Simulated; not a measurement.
# NaBr, r2SCAN: a self-consistent calculation at fixed positions

Program: an electronic-structure code (development build), plane waves with its own PAW datasets. The cell matches entry 9007464 of the Crystallography Open Database, at 0.961 times its volume per atom.

## Input

Lengths are in Å, energies in eV and positions fractional. Keys for the starting density, mixing and convergence are left out.

```yaml
crystal:
  lattice:
    - [0.0, 2.94772217, 2.94772217]
    - [2.94772217, 0.0, 2.94772217]
    - [2.94772217, 2.94772217, 0.0]
  atoms:
    - { symbol: Na, position: [0.0, 0.0, 0.0] }
    - { symbol: Br, position: [0.5, 0.5, 0.5] }
kpoints:
  mp_grid: { grid: [5, 5, 5], shift: [0.0, 0.0, 0.0] }
magnetization:
  spin_polarized: false
scf:
  occupations: { method: gaussian, width: 0.016 }
  lower_state_search: "off"
hamiltonian:
  pseudopotentials: { kind: paw }
  xc: r2scan
basis:
  ecutwfc: 500
```

## Result

- Free energy: -4285.0839 eV per cell, -2142.5419 eV per atom (its zero depends on the PAW datasets)
- Energy extrapolated to zero smearing: -4285.0839 eV per cell
- Valence electrons: 16
- k-points at the start of the run: 10
- Spin: not polarised

Electrons near each atom are the smooth valence density's integral over a sphere (radii in Å: Na 1.40, Br 1.40). The spheres may overlap, only waves up to 11 Å⁻¹ are summed, and the values aren't ionic charges.

| Atom | Electrons |
|---|---|
| Na 1 | 8.24 |
| Br 2 | 6.15 |

Long-wave Fourier components of the smooth valence density, as its integral over the cell times exp(-iG·r), in electrons:

| h k l | d, Å | Re | Im |
|---|---|---|---|
| 0 0 1 | 3.404 | 3.38 | 0.00 |
| 0 1 0 | 3.404 | 3.38 | 0.00 |
| 1 0 0 | 3.404 | 3.38 | 0.00 |
| 1 1 1 | 3.404 | 3.38 | 0.00 |
| 0 1 1 | 2.948 | 9.40 | 0.00 |
| 1 0 1 | 2.948 | 9.40 | 0.00 |
| 1 1 0 | 2.948 | 9.40 | 0.00 |
| 0 1 -1 | 2.084 | 6.43 | 0.00 |
| 1 0 -1 | 2.084 | 6.43 | 0.00 |
| 1 1 2 | 2.084 | 6.43 | 0.00 |
| 1 2 1 | 2.084 | 6.43 | 0.00 |
| 1 -1 0 | 2.084 | 6.43 | 0.00 |
| 2 1 1 | 2.084 | 6.43 | 0.00 |
| 1 1 -1 | 1.778 | 4.57 | 0.00 |

This state isn't known to be the ground state.
